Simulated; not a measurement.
# PdGd, a composed functional: a self-consistent calculation at fixed positions

Program: an electronic-structure code (development build), plane waves with its own PAW datasets. The cell is a known structure type with other elements put in, at an estimated volume. It was generated, and needn't be a real material.

## Input

Lengths are in Å, energies in eV and positions fractional. Keys for the starting density, mixing and convergence are left out.

```yaml
crystal:
  lattice:
    - [3.5072834, 0.0, 0.0]
    - [0.0, 3.5072834, 0.0]
    - [0.0, 0.0, 3.5072834]
  atoms:
    - { symbol: Pd, position: [0.0, 0.0, 0.0] }
    - { symbol: Gd, position: [0.5, 0.5, 0.5] }
kpoints:
  mp_grid: { grid: [5, 5, 5], shift: [0.5, 0.5, 0.5] }
magnetization:
  spin_polarized: false
scf:
  occupations: { method: gaussian, width: 0.0343 }
  lower_state_search: "off"
hamiltonian:
  pseudopotentials: { kind: paw }
  xc: { exchange: { rpbe: 0.41, rpw86: 0.59 }, correlation: pbesol }
basis:
  ecutwfc: 420
```

## Result

- Free energy: -16392.1126 eV per cell, -8196.0563 eV per atom (its zero depends on the PAW datasets)
- Energy extrapolated to zero smearing: -16392.1003 eV per cell
- Valence electrons: 36
- k-points at the start of the run: 10
- Spin: not polarised

Electrons near each atom are the smooth valence density's integral over a sphere (radii in Å: Pd 1.40, Gd 1.40). The spheres may overlap, only waves up to 11 Å⁻¹ are summed, and the values aren't ionic charges.

| Atom | Electrons |
|---|---|
| Pd 1 | 17.36 |
| Gd 2 | 15.94 |

Long-wave Fourier components of the smooth valence density, as the integral over the cell of the density times exp(-iG·r), in electrons:

| h k l | d, Å | Re | Im |
|---|---|---|---|
| 0 0 1 | 3.507 | 1.20 | 0.00 |
| 0 1 0 | 3.507 | 1.20 | 0.00 |
| 1 0 0 | 3.507 | 1.20 | 0.00 |
| 0 1 1 | 2.480 | 18.5 | 0.00 |
| 0 1 -1 | 2.480 | 18.5 | 0.00 |
| 1 0 1 | 2.480 | 18.5 | 0.00 |
| 1 0 -1 | 2.480 | 18.5 | 0.00 |
| 1 1 0 | 2.480 | 18.5 | 0.00 |
| 1 -1 0 | 2.480 | 18.5 | 0.00 |
| 1 1 1 | 2.025 | 0.66 | 0.00 |
| 1 1 -1 | 2.025 | 0.66 | 0.00 |
| 1 -1 1 | 2.025 | 0.66 | 0.00 |
| 1 -1 -1 | 2.025 | 0.66 | 0.00 |
| 0 0 2 | 1.754 | 11.1 | 0.00 |

A later search on this cell and these settings reached a state 124 meV per atom lower, so the state above isn't the ground state. Spin polarisation was switched off, and a magnetic state may lie much lower.
